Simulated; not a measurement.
# Ir3Ba, a composed functional: a self-consistent calculation at fixed positions

Program: an electronic-structure code (development build), plane waves with its own PAW datasets. The cell is a known structure type with other elements put in, at an estimated volume. It was generated, and needn't be a real material.

## Input

Lengths are in Å, energies in eV and positions fractional. Keys for the starting density, mixing and convergence are left out.

```yaml
crystal:
  lattice:
    - [4.321859, 0.0, 0.0]
    - [0.0, 4.321859, 0.0]
    - [0.0, 0.0, 4.321859]
  atoms:
    - { symbol: Ir, position: [0.0, 0.5, 0.5] }
    - { symbol: Ir, position: [0.5, 0.0, 0.5] }
    - { symbol: Ir, position: [0.5, 0.5, 0.0] }
    - { symbol: Ba, position: [0.0, 0.0, 0.0] }
kpoints:
  mp_grid: { grid: [4, 4, 4], shift: [0.0, 0.0, 0.0] }
magnetization:
  spin_polarized: false
scf:
  occupations: { method: fermi_dirac, width: 0.0601 }
  lower_state_search: "off"
hamiltonian:
  pseudopotentials: { kind: paw }
  xc: { exchange: pbe, correlation: lyp }
basis:
  ecutwfc: 420
```

## Result

- Free energy: -41705.4881 eV per cell, -10426.3720 eV per atom (its zero depends on the PAW datasets)
- Energy extrapolated to zero smearing: -41705.4523 eV per cell
- Valence electrons: 61
- k-points at the start of the run: 10
- Spin: not polarised

Electrons near each atom are the smooth valence density's integral over a sphere (radii in Å: Ir 1.40, Ba 1.40). The spheres may overlap, only waves up to 11 Å⁻¹ are summed, and the values aren't ionic charges.

| Atom | Electrons |
|---|---|
| Ir 1 | 15.71 |
| Ir 2 | 15.71 |
| Ir 3 | 15.71 |
| Ba 4 | 7.71 |

Long-wave Fourier components of the smooth valence density, as its integral over the cell times exp(-iG·r), in electrons:

| h k l | d, Å | Re | Im |
|---|---|---|---|
| 0 0 1 | 4.322 | -7.14 | 0.00 |
| 0 1 0 | 4.322 | -7.14 | 0.00 |
| 1 0 0 | 4.322 | -7.14 | 0.00 |
| 0 1 1 | 3.056 | -6.55 | 0.00 |
| 0 1 -1 | 3.056 | -6.55 | 0.00 |
| 1 0 1 | 3.056 | -6.55 | 0.00 |
| 1 0 -1 | 3.056 | -6.55 | 0.00 |
| 1 1 0 | 3.056 | -6.55 | 0.00 |
| 1 -1 0 | 3.056 | -6.55 | 0.00 |
| 1 1 1 | 2.495 | 26.4 | 0.00 |
| 1 1 -1 | 2.495 | 26.4 | 0.00 |
| 1 -1 1 | 2.495 | 26.4 | 0.00 |
| 1 -1 -1 | 2.495 | 26.4 | 0.00 |
| 0 0 2 | 2.161 | 20.9 | 0.00 |

This state isn't known to be the ground state.
